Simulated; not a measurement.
# P4Cu4Th2, PBE: a self-consistent calculation at fixed positions

Program: an electronic-structure code (development build), plane waves with its own PAW datasets. The cell is strained, with displaced atoms. It was generated, and needn't be a real material.

## Input

Lengths are in Å, energies in eV and positions fractional. Keys for the starting density, mixing and convergence are left out.

```yaml
crystal:
  lattice:
    - [6.169945, 3.534067, -0.059544]
    - [-2.068488, 3.554574, 0.025176]
    - [-0.068031, 0.007411, 6.535632]
  atoms:
    - { symbol: P, position: [0.163516, 0.503729, 0.262419] }
    - { symbol: P, position: [0.660998, 0.008278, 0.253311] }
    - { symbol: P, position: [0.336754, 0.992676, 0.740904] }
    - { symbol: P, position: [0.837294, 0.523145, 0.753434] }
    - { symbol: Cu, position: [0.171039, 0.493626, 0.642116] }
    - { symbol: Cu, position: [0.668568, 0.002456, 0.635881] }
    - { symbol: Cu, position: [0.330035, 0.00756, 0.360437] }
    - { symbol: Cu, position: [0.829765, 0.494802, 0.356238] }
    - { symbol: Th, position: [0.002293, 0.008561, 0.99252] }
    - { symbol: Th, position: [0.50054, 0.5033, 0.00676] }
kpoints:
  mp_grid: { grid: [3, 5, 3], shift: [0.0, 0.5, 0.5] }
magnetization:
  spin_polarized: false
scf:
  occupations: { method: fermi_dirac }
  lower_state_search: "off"
hamiltonian:
  pseudopotentials: { kind: paw }
  xc: pbe
basis:
  ecutwfc: 420
```

## Result

- Free energy: -55998.3189 eV per cell, -5599.8319 eV per atom (its zero depends on the PAW datasets)
- Energy extrapolated to zero smearing: -55998.3146 eV per cell
- Valence electrons: 120
- k-points at the start of the run: 23
- Spin: not polarised

Electrons near each atom are the smooth valence density's integral over a sphere (radii in Å: P 1.39, Cu 1.40, Th 1.40). The spheres may overlap, only waves up to 11 Å⁻¹ are summed, and the values aren't ionic charges.

| Atom | Electrons |
|---|---|
| P 1 | 4.70 |
| P 2 | 4.74 |
| P 3 | 4.72 |
| P 4 | 4.73 |
| Cu 5 | 18.55 |
| Cu 6 | 18.50 |
| Cu 7 | 18.55 |
| Cu 8 | 18.50 |
| Th 9 | 8.59 |
| Th 10 | 8.58 |

Long-wave Fourier components of the smooth valence density, as its integral over the cell times exp(-iG·r), in electrons:

| h k l | d, Å | Re | Im |
|---|---|---|---|
| 1 0 0 | 7.109 | -0.32 | -0.27 |
| 0 0 1 | 6.535 | -27.5 | -0.34 |
| 1 0 -1 | 4.852 | -0.10 | -0.40 |
| 1 0 1 | 4.771 | 1.33 | 0.90 |
| 0 1 0 | 4.112 | 0.02 | -1.93 |
| 1 -1 0 | 3.570 | -24.3 | 0.12 |
| 2 0 0 | 3.555 | -27.5 | -0.27 |
| 1 1 0 | 3.549 | -25.5 | -0.33 |
| 0 1 1 | 3.500 | -1.68 | 1.53 |
| 0 1 -1 | 3.461 | -0.02 | 0.81 |
| 0 0 2 | 3.267 | -11.2 | 0.14 |
| 1 -1 -1 | 3.158 | 59.9 | -0.83 |
| 2 0 -1 | 3.145 | -3.08 | 0.10 |
| 1 1 1 | 3.122 | -6.56 | -1.03 |

This state isn't known to be the ground state.
